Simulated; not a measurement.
# HoN, BLYP: a self-consistent calculation at fixed positions

Program: an electronic-structure code (development build), plane waves with its own PAW datasets. The cell is a known structure type with other elements put in, at an estimated volume. It was generated, and needn't be a real material.

## Input

Lengths are in Å, energies in eV and positions fractional. Keys for the starting density, mixing and convergence are left out.

```yaml
crystal:
  lattice:
    - [0.0, 2.362186, 2.362186]
    - [2.362186, 0.0, 2.362186]
    - [2.362186, 2.362186, 0.0]
  atoms:
    - { symbol: Ho, position: [0.0, 0.0, 0.0] }
    - { symbol: "N", position: [0.5, 0.5, 0.5] }
kpoints:
  mp_grid: { grid: [7, 7, 7], shift: [0.0, 0.0, 0.0] }
magnetization:
  spin_polarized: false
scf:
  occupations: { method: gaussian, width: 0.0559 }
  lower_state_search: "off"
hamiltonian:
  pseudopotentials: { kind: paw }
  xc: blyp
basis:
  ecutwfc: 420
```

## Result

- Free energy: -11727.0389 eV per cell, -5863.5195 eV per atom (its zero depends on the PAW datasets)
- Energy extrapolated to zero smearing: -11727.0280 eV per cell
- Valence electrons: 26
- k-points at the start of the run: 20
- Spin: not polarised

Electrons near each atom are the smooth valence density's integral over a sphere (radii in Å: Ho 1.40, N 1.02). The spheres may overlap, only waves up to 11 Å⁻¹ are summed, and the values aren't ionic charges.

| Atom | Electrons |
|---|---|
| Ho 1 | 19.28 |
| N 2 | 4.91 |

Long-wave Fourier components of the smooth valence density, as its integral over the cell times exp(-iG·r), in electrons:

| h k l | d, Å | Re | Im |
|---|---|---|---|
| 1 1 1 | 2.728 | 9.43 | 0.00 |
| 0 0 1 | 2.728 | 9.43 | 0.00 |
| 0 1 0 | 2.728 | 9.43 | 0.00 |
| 1 0 0 | 2.728 | 9.43 | 0.00 |
| 0 1 1 | 2.362 | 13.9 | 0.00 |
| 1 0 1 | 2.362 | 13.9 | 0.00 |
| 1 1 0 | 2.362 | 13.9 | 0.00 |
| 0 1 -1 | 1.670 | 8.58 | 0.00 |
| 1 0 -1 | 1.670 | 8.58 | 0.00 |
| 1 1 2 | 1.670 | 8.58 | 0.00 |
| 1 2 1 | 1.670 | 8.58 | 0.00 |
| 1 -1 0 | 1.670 | 8.58 | 0.00 |
| 2 1 1 | 1.670 | 8.58 | 0.00 |
| 0 1 2 | 1.425 | 4.51 | 0.00 |

This state isn't known to be the ground state.
